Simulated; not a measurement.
# Cr2B6Na, PBE: a self-consistent calculation at fixed positions

Program: an electronic-structure code (development build), plane waves with its own PAW datasets. The cell is a known structure type with other elements put in, then strained and with its atoms displaced. It was generated, and needn't be a real material.

## Input

Lengths are in Å, energies in eV and positions fractional. Keys for the starting density, mixing and convergence are left out.

```yaml
crystal:
  lattice:
    - [0.013889, 0.006454, 2.98294]
    - [3.160392, -3.999486, 1.497503]
    - [3.141247, 3.995341, -1.46813]
  atoms:
    - { symbol: Cr, position: [0.184264, 0.834087, 0.158738] }
    - { symbol: Cr, position: [0.81776, 0.141875, 0.841742] }
    - { symbol: B, position: [0.363824, 0.865263, 0.528325] }
    - { symbol: B, position: [0.674643, 0.102191, 0.457332] }
    - { symbol: B, position: [0.656993, 0.557526, 0.867761] }
    - { symbol: B, position: [0.32255, 0.470021, 0.123382] }
    - { symbol: B, position: [0.498992, 0.850398, 0.848088] }
    - { symbol: B, position: [0.441749, 0.140088, 0.126108] }
    - { symbol: Na, position: [0.017988, 0.4774, 0.489567] }
kpoints:
  mp_grid: { grid: [6, 4, 4], shift: [0.0, 0.0, 0.0] }
magnetization:
  spin_polarized: false
scf:
  occupations: { method: fermi_dirac }
  lower_state_search: "off"
hamiltonian:
  pseudopotentials: { kind: paw }
  xc: pbe
basis:
  ecutwfc: 420
```

## Result

- Free energy: -9174.8254 eV per cell, -1019.4250 eV per atom (its zero depends on the PAW datasets)
- Energy extrapolated to zero smearing: -9174.7653 eV per cell
- Valence electrons: 55
- k-points at the start of the run: 52
- Spin: not polarised

Electrons near each atom are the smooth valence density's integral over a sphere (radii in Å: Cr 1.40, B 1.15, Na 1.40). The spheres may overlap, only waves up to 11 Å⁻¹ are summed, and the values aren't ionic charges.

| Atom | Electrons |
|---|---|
| Cr 1 | 14.78 |
| Cr 2 | 14.55 |
| B 3 | 3.30 |
| B 4 | 3.16 |
| B 5 | 3.20 |
| B 6 | 3.22 |
| B 7 | 3.88 |
| B 8 | 3.63 |
| Na 9 | 8.88 |

Long-wave Fourier components of the smooth valence density, as its integral over the cell times exp(-iG·r), in electrons:

| h k l | d, Å | Re | Im |
|---|---|---|---|
| 0 1 0 | 4.954 | 7.47 | 0.73 |
| 0 0 1 | 4.947 | 6.76 | -0.40 |
| 0 1 -1 | 4.001 | -1.14 | -0.18 |
| 0 1 1 | 3.151 | 20.3 | 2.60 |
| 1 0 0 | 2.799 | 8.54 | -1.19 |
| 1 1 -1 | 2.791 | 14.1 | 0.42 |
| 1 1 0 | 2.706 | 10.1 | 0.55 |
| 1 0 -1 | 2.686 | 11.5 | 0.83 |
| 0 2 0 | 2.477 | 1.30 | 0.52 |
| 0 0 2 | 2.474 | 0.61 | 0.91 |
| 0 2 -1 | 2.457 | -19.5 | -3.80 |
| 0 1 -2 | 2.455 | -19.0 | -1.60 |
| 1 0 1 | 2.245 | -15.6 | -0.27 |
| 1 2 -1 | 2.238 | -10.2 | -1.47 |

This state isn't known to be the ground state.
